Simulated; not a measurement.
# CaSb2O6, a composed functional: a self-consistent calculation at fixed positions

Program: an electronic-structure code (development build), plane waves with its own PAW datasets. The cell is strained, with displaced atoms. It was generated, and needn't be a real material.

## Input

Lengths are in Å, energies in eV and positions fractional. Keys for the starting density, mixing and convergence are left out.

```yaml
crystal:
  lattice:
    - [5.060066, -0.07332, -0.02524]
    - [-2.59353, 4.490256, 0.048425]
    - [-0.024188, 0.039621, 4.932126]
  atoms:
    - { symbol: Ca, position: [0.990133, 0.981581, 0.013382] }
    - { symbol: Sb, position: [0.334938, 0.65585, 0.458886] }
    - { symbol: Sb, position: [0.705523, 0.360506, 0.497485] }
    - { symbol: O, position: [0.409884, 0.022113, 0.294972] }
    - { symbol: O, position: [0.007467, 0.350238, 0.306831] }
    - { symbol: O, position: [0.694562, 0.637147, 0.291485] }
    - { symbol: O, position: [0.023712, 0.658469, 0.718761] }
    - { symbol: O, position: [0.628813, 0.001107, 0.691216] }
    - { symbol: O, position: [0.371432, 0.377018, 0.735144] }
kpoints:
  mp_grid: { grid: [3, 3, 2], shift: [0, 0, 0] }
magnetization:
  spin_polarized: false
scf:
  occupations: { method: gaussian, width: 0.0726 }
hamiltonian:
  pseudopotentials: { kind: paw }
  xc: { exchange: pbe, correlation: pbe, exx: { coeff: 0.216 } }
basis:
  ecutwfc: 420
```

## Result

The hybrid ran on the mesh above. Its free energy and density were then corrected to a 4×4×4 mesh, by adding the change that a PBE run showed between the two meshes.

- Free energy: -18195.0542 eV per cell, -2021.6727 eV per atom (its zero depends on the PAW datasets)
- Valence electrons: 76
- k-points at the start of the run: 10
- Spin: not polarised

Electrons near each atom are the smooth valence density's integral over a sphere (radii in Å: Ca 1.40, Sb 1.40, O 0.95). The spheres may overlap, only waves up to 11 Å⁻¹ are summed, and the values aren't ionic charges.

| Atom | Electrons |
|---|---|
| Ca 1 | 8.57 |
| Sb 2 | 14.33 |
| Sb 3 | 14.93 |
| O 4 | 5.91 |
| O 5 | 6.04 |
| O 6 | 5.97 |
| O 7 | 5.84 |
| O 8 | 5.85 |
| O 9 | 5.73 |

Long-wave Fourier components of the smooth valence density, as its integral over the cell times exp(-iG·r), in electrons:

| h k l | d, Å | Re | Im |
|---|---|---|---|
| 0 0 1 | 4.931 | -23.7 | -3.29 |
| 1 -1 0 | 4.453 | -7.70 | -0.47 |
| 0 1 0 | 4.452 | -8.70 | 1.22 |
| 1 0 0 | 4.345 | -4.55 | 2.67 |
| 1 -1 -1 | 3.332 | 16.2 | -2.20 |
| 0 1 1 | 3.331 | 17.2 | 1.01 |
| 0 1 -1 | 3.279 | 15.9 | 0.01 |
| 1 -1 1 | 3.279 | 18.4 | -0.63 |
| 1 0 -1 | 3.261 | 12.7 | -1.95 |
| 1 0 1 | 3.259 | 14.2 | -2.00 |
| 1 -2 0 | 2.592 | 5.43 | -0.52 |
| 2 -1 0 | 2.529 | 12.9 | -1.17 |
| 1 1 0 | 2.528 | 6.56 | 0.45 |
| 0 0 2 | 2.466 | -1.32 | 4.86 |

This state isn't known to be the ground state.
